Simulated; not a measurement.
# Ti2La3N6, PBE: a self-consistent calculation at fixed positions

Program: an electronic-structure code (development build), plane waves with its own PAW datasets. The cell is a known structure type with other elements put in, then strained and with its atoms displaced. It was generated, and needn't be a real material.

## Input

Lengths are in Å, energies in eV and positions fractional. Keys for the starting density, mixing and convergence are left out.

```yaml
crystal:
  lattice:
    - [-0.011952, 3.965428, -0.01663]
    - [3.900006, -0.011952, 0.02326]
    - [1.885553, 2.018545, -9.851773]
  atoms:
    - { symbol: Ti, position: [0.401638, 0.404611, 0.202415] }
    - { symbol: Ti, position: [0.620372, 0.593499, 0.800067] }
    - { symbol: La, position: [0.982312, 0.001799, 0.005067] }
    - { symbol: La, position: [0.798021, 0.818691, 0.359177] }
    - { symbol: La, position: [0.208827, 0.179171, 0.622598] }
    - { symbol: "N", position: [0.304125, 0.303651, 0.386529] }
    - { symbol: "N", position: [0.646254, 0.669754, 0.610719] }
    - { symbol: "N", position: [0.916226, 0.403797, 0.172142] }
    - { symbol: "N", position: [0.383941, 0.887228, 0.180791] }
    - { symbol: "N", position: [0.096017, 0.593673, 0.826937] }
    - { symbol: "N", position: [0.598068, 0.103232, 0.830476] }
kpoints:
  mp_grid: { grid: [5, 5, 2], shift: [0.5, 0.5, 0.5] }
magnetization:
  spin_polarized: false
scf:
  occupations: { method: fermi_dirac }
  lower_state_search: "off"
hamiltonian:
  pseudopotentials: { kind: paw }
  xc: pbe
basis:
  ecutwfc: 420
```

## Result

- Free energy: -26067.9041 eV per cell, -2369.8095 eV per atom (its zero depends on the PAW datasets)
- Energy extrapolated to zero smearing: -26067.8486 eV per cell
- Valence electrons: 87
- k-points at the start of the run: 25
- Spin: not polarised

Electrons near each atom are the smooth valence density's integral over a sphere (radii in Å: Ti 1.40, La 1.40, N 1.02). The spheres may overlap, only waves up to 11 Å⁻¹ are summed, and the values aren't ionic charges.

| Atom | Electrons |
|---|---|
| Ti 1 | 12.38 |
| Ti 2 | 12.16 |
| La 3 | 8.34 |
| La 4 | 8.31 |
| La 5 | 8.31 |
| N 6 | 4.94 |
| N 7 | 4.86 |
| N 8 | 4.92 |
| N 9 | 4.96 |
| N 10 | 4.86 |
| N 11 | 4.89 |

Long-wave Fourier components of the smooth valence density, as its integral over the cell times exp(-iG·r), in electrons:

| h k l | d, Å | Re | Im |
|---|---|---|---|
| 0 0 1 | 9.854 | 4.91 | -1.35 |
| 0 0 2 | 4.927 | -18.7 | -0.02 |
| 1 0 1 | 3.894 | -4.50 | 1.12 |
| 1 0 0 | 3.881 | -7.63 | 0.26 |
| 0 1 0 | 3.834 | -7.31 | -0.25 |
| 0 1 1 | 3.817 | -5.32 | -0.28 |
| 1 0 2 | 3.408 | 5.05 | 0.05 |
| 1 0 -1 | 3.382 | 10.1 | 2.24 |
| 0 1 -1 | 3.371 | 6.30 | 1.05 |
| 0 1 2 | 3.336 | 8.24 | -0.87 |
| 0 0 3 | 3.285 | -11.4 | 1.95 |
| 1 0 3 | 2.807 | 16.4 | -1.69 |
| 0 1 -2 | 2.789 | 16.9 | -1.21 |
| 1 -1 0 | 2.789 | 17.6 | -0.18 |

This state isn't known to be the ground state.
